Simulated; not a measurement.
# Tl2MnSnCl4, PBE +U with spin-orbit coupling: a self-consistent calculation at fixed positions

Program: an electronic-structure code (development build), plane waves with its own PAW datasets. The cell is a known structure type with other elements put in, at an estimated volume. It was generated, and needn't be a real material.

## Input

Lengths are in Å, energies in eV and positions fractional. Keys for the starting density, mixing and convergence are left out.

```yaml
crystal:
  lattice:
    - [-4.08698, 4.08698, 3.437681]
    - [4.08698, -4.08698, 3.437681]
    - [4.08698, 4.08698, -3.437681]
  atoms:
    - { symbol: Tl, position: [0.5, 0.0, 0.5] }
    - { symbol: Tl, position: [0.0, 0.5, 0.5] }
    - { symbol: Mn, position: [0.5, 0.5, 0.0], spin: 4.5, spin_axis: [-0.60774, 0.60774, 0.51119] }
    - { symbol: Sn, position: [0.0, 0.0, 0.0] }
    - { symbol: Cl, position: [0.4262, 0.4262, 0.3588] }
    - { symbol: Cl, position: [0.5738, 0.9326, 0.0] }
    - { symbol: Cl, position: [0.0674, 0.0674, 0.6412] }
    - { symbol: Cl, position: [0.9326, 0.5738, 0.0] }
kpoints:
  mp_grid: { grid: [4, 4, 3], shift: [0.0, 0.0, 0.5] }
magnetization:
  noncollinear: true
  spin_orbit: true
scf:
  occupations: { method: fermi_dirac, width: 0.0216 }
hamiltonian:
  pseudopotentials: { kind: paw_fr }
  xc: pbe
  hubbard:
    sites: [{ species: Mn, l: d, u_eff: 6.65 }]
    projectors: all-electron-ortho-atomic
basis:
  ecutwfc: 420
```

## Result

- Free energy: -37205.6863 eV per cell, -4650.7108 eV per atom (its zero depends on the PAW datasets)
- Energy extrapolated to zero smearing: -37205.6841 eV per cell
- Valence electrons: 83
- k-points at the start of the run: 48
- Spin: spinor wavefunctions
- Total spin moment of the cell: about (-2.9, -2.9, 4.2) μB

Electrons near each atom are the smooth valence density's integral over a sphere (radii in Å: Tl 1.40, Mn 1.40, Sn 1.40, Cl 1.28). The spheres may overlap, only waves up to 11 Å⁻¹ are summed, and the values aren't ionic charges. The spin moments are the program's own, under a smooth weight round each atom that overlaps its neighbours', so an atom can show some of a neighbour's spin and they needn't add up to the total.

| Atom | Electrons | Spin moment (x, y, z), μB |
|---|---|---|
| Tl 1 | 11.16 | 0.00, 0.00, 0.01 |
| Tl 2 | 11.16 | 0.00, 0.00, 0.01 |
| Mn 3 | 13.57 | -2.23, -2.24, 3.25 |
| Sn 4 | 12.06 | -0.01, -0.01, 0.01 |
| Cl 5 | 6.18 | -0.03, -0.03, 0.04 |
| Cl 6 | 6.18 | -0.03, -0.03, 0.04 |
| Cl 7 | 6.18 | -0.03, -0.03, 0.04 |
| Cl 8 | 6.18 | -0.03, -0.03, 0.04 |

Eigenvalues of the Hubbard occupation matrices (spin and orbital together):

- Mn 3 3d: 0.01 0.01 0.02 0.03 0.03 1.00 1.00 1.00 1.00 1.00

Long-wave Fourier components of the smooth valence density, as its integral over the cell times exp(-iG·r), in electrons:

| h k l | d, Å | Re | Im |
|---|---|---|---|
| 0 0 1 | 5.780 | 7.68 | 0.00 |
| 1 -1 0 | 5.780 | 7.68 | 0.00 |
| 0 1 0 | 5.262 | -1.39 | 0.00 |
| 0 1 -1 | 5.262 | -1.39 | 0.00 |
| 1 0 0 | 5.262 | -1.39 | 0.00 |
| 1 0 -1 | 5.262 | -1.39 | 0.00 |
| 1 -1 1 | 4.087 | 27.5 | 0.00 |
| 1 -1 -1 | 4.087 | 27.5 | 0.00 |
| 1 1 -1 | 3.438 | 18.8 | 0.00 |
| 0 1 1 | 3.228 | -2.12 | 10.9 |
| 0 1 -2 | 3.228 | -2.12 | 10.9 |
| 1 0 1 | 3.228 | -2.12 | 10.9 |
| 1 0 -2 | 3.228 | -2.12 | 10.9 |
| 1 -2 0 | 3.228 | -2.12 | 10.9 |

This state isn't known to be the ground state.
